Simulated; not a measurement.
# Zn2Cr4O8F, PBE: a self-consistent calculation at fixed positions

Program: an electronic-structure code (development build), plane waves with its own PAW datasets. The cell is a crystal's, with a point defect. It was generated, and needn't be a real material.

## Input

Lengths are in Å, energies in eV and positions fractional. Keys for the starting density, mixing and convergence are left out.

```yaml
crystal:
  lattice:
    - [-0.062913, 4.229771, 4.086751]
    - [4.153107, 0.057794, 3.966043]
    - [4.198148, 4.154105, 0.012753]
  atoms:
    - { symbol: Zn, position: [0.134588, 0.141229, 0.122573] }
    - { symbol: Zn, position: [0.90609, 0.867037, 0.856902] }
    - { symbol: Cr, position: [0.443849, 0.518035, 0.501042], spin: 3.0 }
    - { symbol: Cr, position: [0.972407, 0.530089, 0.459172], spin: 3.0 }
    - { symbol: Cr, position: [0.493422, 0.526262, 0.963675], spin: 3.0 }
    - { symbol: Cr, position: [0.516027, 0.960718, 0.49605], spin: 3.0 }
    - { symbol: O, position: [0.295139, 0.242185, 0.254718] }
    - { symbol: O, position: [0.288163, 0.731969, 0.698205] }
    - { symbol: O, position: [0.294313, 0.250439, 0.701924] }
    - { symbol: O, position: [0.71684, 0.309242, 0.740987] }
    - { symbol: O, position: [0.695457, 0.293214, 0.265384] }
    - { symbol: O, position: [0.731457, 0.733254, 0.740288] }
    - { symbol: O, position: [0.282451, 0.73521, 0.216085] }
    - { symbol: O, position: [0.71671, 0.770015, 0.264754] }
    - { symbol: F, position: [0.803255, 0.509965, 0.097253] }
kpoints:
  mp_grid: { grid: [4, 4, 4], shift: [0.5, 0.0, 0.0] }
magnetization:
  spin_polarized: true
scf:
  occupations: { method: fermi_dirac, width: 0.0334 }
hamiltonian:
  pseudopotentials: { kind: paw }
  xc: pbe
total_charge: 2
basis:
  ecutwfc: 420
```

## Result

- Free energy: -25515.3092 eV per cell, -1701.0206 eV per atom (its zero depends on the PAW datasets)
- Energy extrapolated to zero smearing: -25515.2993 eV per cell
- Valence electrons: 133
- k-points at the start of the run: 32
- Spin: collinear
- Total spin moment of the cell: about 0.5 μB

Electrons near each atom are the smooth valence density's integral over a sphere (radii in Å: Zn 1.40, Cr 1.40, O 0.95, F 0.96). The spheres may overlap, only waves up to 11 Å⁻¹ are summed, and the values aren't ionic charges. The spin moments are the program's own, from other spheres that don't overlap.

| Atom | Electrons | Spin moment, μB |
|---|---|---|
| Zn 1 | 11.77 | 0.00 |
| Zn 2 | 11.78 | 0.00 |
| Cr 3 | 15.17 | -1.63 |
| Cr 4 | 13.75 | 2.17 |
| Cr 5 | 14.67 | 1.86 |
| Cr 6 | 14.68 | -1.82 |
| O 7 | 5.73 | -0.01 |
| O 8 | 5.88 | -0.01 |
| O 9 | 5.73 | 0.01 |
| O 10 | 5.71 | 0.02 |
| O 11 | 5.95 | -0.03 |
| O 12 | 5.79 | -0.01 |
| O 13 | 5.74 | 0.00 |
| O 14 | 5.82 | -0.01 |
| F 15 | 7.02 | -0.03 |

Long-wave Fourier components of the smooth valence density, as its integral over the cell times exp(-iG·r), in electrons:

| h k l | d, Å | Re | Im |
|---|---|---|---|
| 1 0 0 | 4.867 | -15.5 | 2.59 |
| 1 1 1 | 4.769 | 5.61 | 1.37 |
| 0 0 1 | 4.748 | -8.36 | -3.43 |
| 0 1 0 | 4.678 | -20.0 | 8.70 |
| 0 1 1 | 4.206 | -6.54 | -1.62 |
| 1 0 1 | 4.161 | 5.91 | 0.48 |
| 1 1 0 | 4.017 | -2.65 | -6.22 |
| 1 -1 0 | 2.963 | 16.4 | -4.03 |
| 1 1 2 | 2.953 | -20.8 | -2.10 |
| 1 0 -1 | 2.944 | 16.0 | 6.04 |
| 2 1 1 | 2.938 | -18.3 | 6.16 |
| 1 2 1 | 2.868 | -12.8 | 9.14 |
| 0 1 -1 | 2.844 | 12.2 | -4.80 |
| 1 -1 -1 | 2.552 | 25.2 | -11.6 |

This state isn't known to be the ground state.
